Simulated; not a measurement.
# EuSn5Ir, PBE: a self-consistent calculation at fixed positions

Program: an electronic-structure code (development build), plane waves with its own PAW datasets. The system is an isolated atom, molecule or cluster in a periodic box.

## Input

Lengths are in Å, energies in eV and positions fractional. Keys for the starting density, mixing and convergence are left out.

```yaml
crystal:
  lattice:
    - [19.475623, 0.0, 0.0]
    - [0.0, 19.475623, 0.0]
    - [0.0, 0.0, 19.475623]
  atoms:
    - { symbol: Eu, position: [0.5, 0.5, 0.5] }
    - { symbol: Sn, position: [0.5, 0.338031498, 0.5] }
    - { symbol: Sn, position: [0.386382016, 0.551553586, 0.607278992] }
    - { symbol: Sn, position: [0.386382016, 0.551553586, 0.392721008] }
    - { symbol: Ir, position: [0.5, 0.207469302, 0.5] }
    - { symbol: Sn, position: [0.613617984, 0.551553586, 0.392721008] }
    - { symbol: Sn, position: [0.613617984, 0.551553586, 0.607278992] }
kpoints:
  mp_grid: { grid: [1, 1, 1], shift: [0.0, 0.0, 0.0] }
magnetization:
  spin_polarized: false
scf:
  occupations: { method: fermi_dirac }
  lower_state_search: "off"
hamiltonian:
  pseudopotentials: { kind: paw }
  xc: pbe
basis:
  ecutwfc: 420
```

## Result

- Free energy: -50801.6815 eV per cell, -7257.3831 eV per atom (its zero depends on the PAW datasets)
- Energy extrapolated to zero smearing: -50800.8399 eV per cell
- Valence electrons: 104
- k-points at the start of the run: 1
- Spin: not polarised

Electrons near each atom are the smooth valence density's integral over a sphere (radii in Å: Eu 1.40, Sn 1.40, Ir 1.40). The spheres may overlap, only waves up to 11 Å⁻¹ are summed, and the values aren't ionic charges.

| Atom | Electrons |
|---|---|
| Eu 1 | 14.75 |
| Sn 2 | 12.16 |
| Sn 3 | 11.99 |
| Sn 4 | 11.99 |
| Ir 5 | 15.55 |
| Sn 6 | 11.99 |
| Sn 7 | 11.99 |

Long-wave Fourier components of the smooth valence density, as its integral over the cell times exp(-iG·r), in electrons:

| h k l | d, Å | Re | Im |
|---|---|---|---|
| 0 0 1 | 19.476 | -90.2 | 0.00 |
| 0 1 0 | 19.476 | -71.5 | -10.5 |
| 1 0 0 | 19.476 | -88.9 | 0.00 |
| 0 1 1 | 13.771 | 59.2 | 14.1 |
| 0 1 -1 | 13.771 | 59.2 | 14.1 |
| 1 0 1 | 13.771 | 78.5 | 0.00 |
| 1 0 -1 | 13.771 | 78.5 | 0.00 |
| 1 1 0 | 13.771 | 57.9 | 14.5 |
| 1 -1 0 | 13.771 | 57.9 | -14.5 |
| 1 1 1 | 11.244 | -48.5 | -17.1 |
| 1 1 -1 | 11.244 | -48.5 | -17.1 |
| 1 -1 1 | 11.244 | -48.5 | 17.1 |
| 1 -1 -1 | 11.244 | -48.5 | 17.1 |
| 0 0 2 | 9.738 | 56.6 | 0.00 |

This state isn't known to be the ground state.
